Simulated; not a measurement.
# Cu5Sr, r2SCAN: a self-consistent calculation at fixed positions

Program: an electronic-structure code (development build), plane waves with its own PAW datasets. The cell is disordered. It was generated, and needn't be a real material.

## Input

Lengths are in Å, energies in eV and positions fractional. Keys for the starting density, mixing and convergence are left out.

```yaml
crystal:
  lattice:
    - [4.875606, -0.252824, -0.057894]
    - [-0.343497, 4.775588, -0.66984]
    - [0.394852, 0.141707, 4.41627]
  atoms:
    - { symbol: Cu, position: [0.962971, 0.890431, 0.57257] }
    - { symbol: Cu, position: [0.658522, 0.578332, 0.240131] }
    - { symbol: Sr, position: [0.428305, 0.783776, 0.794195] }
    - { symbol: Cu, position: [0.36602, 0.235469, 0.509423] }
    - { symbol: Cu, position: [0.776161, 0.105474, 0.192691] }
    - { symbol: Cu, position: [0.130003, 0.504946, 0.227487] }
kpoints:
  mp_grid: { grid: [4, 4, 4], shift: [0.0, 0.0, 0.0] }
magnetization:
  spin_polarized: false
scf:
  occupations: { method: fermi_dirac }
  lower_state_search: "off"
hamiltonian:
  pseudopotentials: { kind: paw }
  xc: r2scan
basis:
  ecutwfc: 500
```

## Result

- Free energy: -36707.8386 eV per cell, -6117.9731 eV per atom (its zero depends on the PAW datasets)
- Energy extrapolated to zero smearing: -36707.8091 eV per cell
- Valence electrons: 105
- k-points at the start of the run: 36
- Spin: not polarised

Electrons near each atom are the smooth valence density's integral over a sphere (radii in Å: Cu 1.40, Sr 1.40). The spheres may overlap, only waves up to 11 Å⁻¹ are summed, and the values aren't ionic charges.

| Atom | Electrons |
|---|---|
| Cu 1 | 18.59 |
| Cu 2 | 18.77 |
| Sr 3 | 8.34 |
| Cu 4 | 18.59 |
| Cu 5 | 18.57 |
| Cu 6 | 18.61 |

Long-wave Fourier components of the smooth valence density, as the integral over the cell of the density times exp(-iG·r), in electrons:

| h k l | d, Å | Re | Im |
|---|---|---|---|
| 1 0 0 | 4.837 | 4.07 | 6.82 |
| 0 1 0 | 4.773 | -2.41 | -1.18 |
| 0 0 1 | 4.399 | -20.5 | -34.0 |
| 1 -1 0 | 3.607 | 16.5 | 3.38 |
| 0 1 -1 | 3.418 | -1.01 | -18.7 |
| 1 0 1 | 3.361 | 14.6 | 9.25 |
| 1 1 0 | 3.220 | 0.57 | 22.5 |
| 1 0 -1 | 3.158 | -19.2 | 14.5 |
| 0 1 1 | 3.078 | -18.8 | 27.5 |
| 1 -1 1 | 2.979 | -10.3 | 30.4 |
| 1 1 -1 | 2.635 | 2.40 | -17.4 |
| 1 -1 -1 | 2.632 | -38.3 | 14.1 |
| 1 1 1 | 2.563 | 9.59 | -12.6 |
| 2 0 0 | 2.419 | -6.13 | 0.86 |

This state isn't known to be the ground state.
